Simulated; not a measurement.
# Zn2Pr2, PBE: a self-consistent calculation at fixed positions

Program: an electronic-structure code (development build), plane waves with its own PAW datasets. The cell matches entry 1538181 of the Crystallography Open Database, at 1.048 times its volume per atom.

## Input

Lengths are in Å, energies in eV and positions fractional. Keys for the starting density, mixing and convergence are left out.

```yaml
crystal:
  lattice:
    - [3.73570013, 0.0, 0.0]
    - [0.0, 7.47140027, 0.0]
    - [0.0, 0.0, 3.73570013]
  atoms:
    - { symbol: Zn, position: [0.5, 0.25, 0.5], spin: 0.0 }
    - { symbol: Zn, position: [0.5, 0.75, 0.5], spin: 0.0 }
    - { symbol: Pr, position: [0.0, 0.0, 0.0], spin: 2.0 }
    - { symbol: Pr, position: [0.0, 0.5, 0.0], spin: 2.0 }
kpoints:
  mp_grid: { grid: [5, 3, 5], shift: [0.0, 0.0, 0.0] }
magnetization:
  spin_polarized: true
scf:
  occupations: { method: fermi_dirac, width: 0.0104 }
hamiltonian:
  pseudopotentials: { kind: paw }
  xc: pbe
basis:
  ecutwfc: 420
```

## Result

- Free energy: -20508.1253 eV per cell, -5127.0313 eV per atom (its zero depends on the PAW datasets)
- Energy extrapolated to zero smearing: -20508.1246 eV per cell
- Valence electrons: 50
- k-points at the start of the run: 38 (the crystal's symmetry wasn't imposed)
- Spin: collinear
- Total spin moment of the cell: about 5.3 μB

Electrons near each atom are the smooth valence density's integral over a sphere (radii in Å: Zn 1.40, Pr 1.40). The spheres may overlap, only waves up to 11 Å⁻¹ are summed, and the values aren't ionic charges. The spin moments are the program's own, from other spheres that don't overlap.

| Atom | Electrons | Spin moment, μB |
|---|---|---|
| Zn 1 | 11.18 | 0.04 |
| Zn 2 | 11.18 | 0.04 |
| Pr 3 | 10.46 | 2.33 |
| Pr 4 | 10.46 | 2.33 |

Long-wave Fourier components of the smooth valence density, as its integral over the cell times exp(-iG·r), in electrons:

| h k l | d, Å | Re | Im |
|---|---|---|---|
| 0 2 0 | 3.736 | -4.27 | 0.00 |
| 0 0 1 | 3.736 | -4.28 | 0.00 |
| 1 0 0 | 3.736 | -4.29 | 0.00 |
| 0 2 1 | 2.642 | 24.8 | 0.00 |
| 0 2 -1 | 2.642 | 24.8 | 0.00 |
| 1 2 0 | 2.642 | 24.8 | 0.00 |
| 1 -2 0 | 2.642 | 24.8 | 0.00 |
| 1 0 1 | 2.642 | 24.8 | 0.00 |
| 1 0 -1 | 2.642 | 24.8 | 0.00 |
| 1 2 1 | 2.157 | -7.19 | 0.00 |
| 1 2 -1 | 2.157 | -7.17 | 0.00 |
| 1 -2 1 | 2.157 | -7.17 | 0.00 |
| 1 -2 -1 | 2.157 | -7.19 | 0.00 |
| 0 4 0 | 1.868 | 16.0 | 0.00 |

This state isn't known to be the ground state. An open f shell has many self-consistent states, and a run often ends in a higher one.
